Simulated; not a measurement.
# Pb4Sb4Pd6, r2SCAN: a self-consistent calculation at fixed positions

Program: an electronic-structure code (development build), plane waves with its own PAW datasets. The cell is a known structure type with other elements put in, then strained and with its atoms displaced. It was generated, and needn't be a real material.

## Input

Lengths are in Å, energies in eV and positions fractional. Keys for the starting density, mixing and convergence are left out.

```yaml
crystal:
  lattice:
    - [8.603696, 0.019749, -0.059219]
    - [0.013637, 5.889327, 0.003419]
    - [-0.043505, 0.003638, 6.153647]
  atoms:
    - { symbol: Pb, position: [0.260903, 0.766879, 0.795859] }
    - { symbol: Pb, position: [0.759714, 0.256882, 0.196355] }
    - { symbol: Pb, position: [0.263987, 0.235645, 0.249363] }
    - { symbol: Pb, position: [0.75498, 0.734671, 0.754265] }
    - { symbol: Sb, position: [0.956946, 0.257522, 0.644737] }
    - { symbol: Sb, position: [0.552346, 0.231431, 0.676812] }
    - { symbol: Sb, position: [0.452074, 0.762686, 0.347115] }
    - { symbol: Sb, position: [0.047319, 0.755397, 0.335711] }
    - { symbol: Pd, position: [0.245691, 0.255014, 0.76532] }
    - { symbol: Pd, position: [0.746058, 0.746692, 0.231942] }
    - { symbol: Pd, position: [0.989456, 0.978521, 0.988677] }
    - { symbol: Pd, position: [0.51343, 0.499715, 0.98837] }
    - { symbol: Pd, position: [0.492904, 0.003309, 0.010396] }
    - { symbol: Pd, position: [0.020418, 0.48583, 0.996368] }
kpoints:
  mp_grid: { grid: [2, 3, 3], shift: [0.5, 0.5, 0.0] }
magnetization:
  spin_polarized: false
scf:
  occupations: { method: fermi_dirac }
  lower_state_search: "off"
hamiltonian:
  pseudopotentials: { kind: paw }
  xc: r2scan
basis:
  ecutwfc: 500
```

## Result

- Free energy: -115597.5493 eV per cell, -8256.9678 eV per atom (its zero depends on the PAW datasets)
- Energy extrapolated to zero smearing: -115597.4242 eV per cell
- Valence electrons: 224
- k-points at the start of the run: 9
- Spin: not polarised

Electrons near each atom are the smooth valence density's integral over a sphere (radii in Å: Pb 1.40, Sb 1.40, Pd 1.40). The spheres may overlap, only waves up to 11 Å⁻¹ are summed, and the values aren't ionic charges.

| Atom | Electrons |
|---|---|
| Pb 1 | 12.03 |
| Pb 2 | 12.02 |
| Pb 3 | 11.97 |
| Pb 4 | 11.98 |
| Sb 5 | 13.15 |
| Sb 6 | 13.20 |
| Sb 7 | 13.15 |
| Sb 8 | 13.15 |
| Pd 9 | 17.37 |
| Pd 10 | 17.35 |
| Pd 11 | 17.42 |
| Pd 12 | 17.44 |
| Pd 13 | 17.54 |
| Pd 14 | 17.42 |

Long-wave Fourier components of the smooth valence density, as its integral over the cell times exp(-iG·r), in electrons:

| h k l | d, Å | Re | Im |
|---|---|---|---|
| 1 0 0 | 8.603 | -0.62 | -0.31 |
| 0 0 1 | 6.153 | 47.5 | 1.93 |
| 0 1 0 | 5.889 | 2.05 | 0.37 |
| 1 0 -1 | 5.038 | -18.6 | 0.29 |
| 1 0 1 | 4.972 | 15.7 | 1.35 |
| 1 1 0 | 4.870 | -19.1 | -2.61 |
| 1 -1 0 | 4.849 | 13.9 | -2.45 |
| 2 0 0 | 4.301 | 25.6 | -0.48 |
| 0 1 1 | 4.257 | 26.4 | -2.21 |
| 0 1 -1 | 4.252 | -28.4 | 2.20 |
| 1 1 -1 | 3.832 | -2.77 | 1.91 |
| 1 -1 -1 | 3.825 | 6.16 | -3.76 |
| 1 1 1 | 3.806 | -3.99 | 5.01 |
| 1 -1 1 | 3.792 | 4.59 | -0.98 |

This state isn't known to be the ground state.
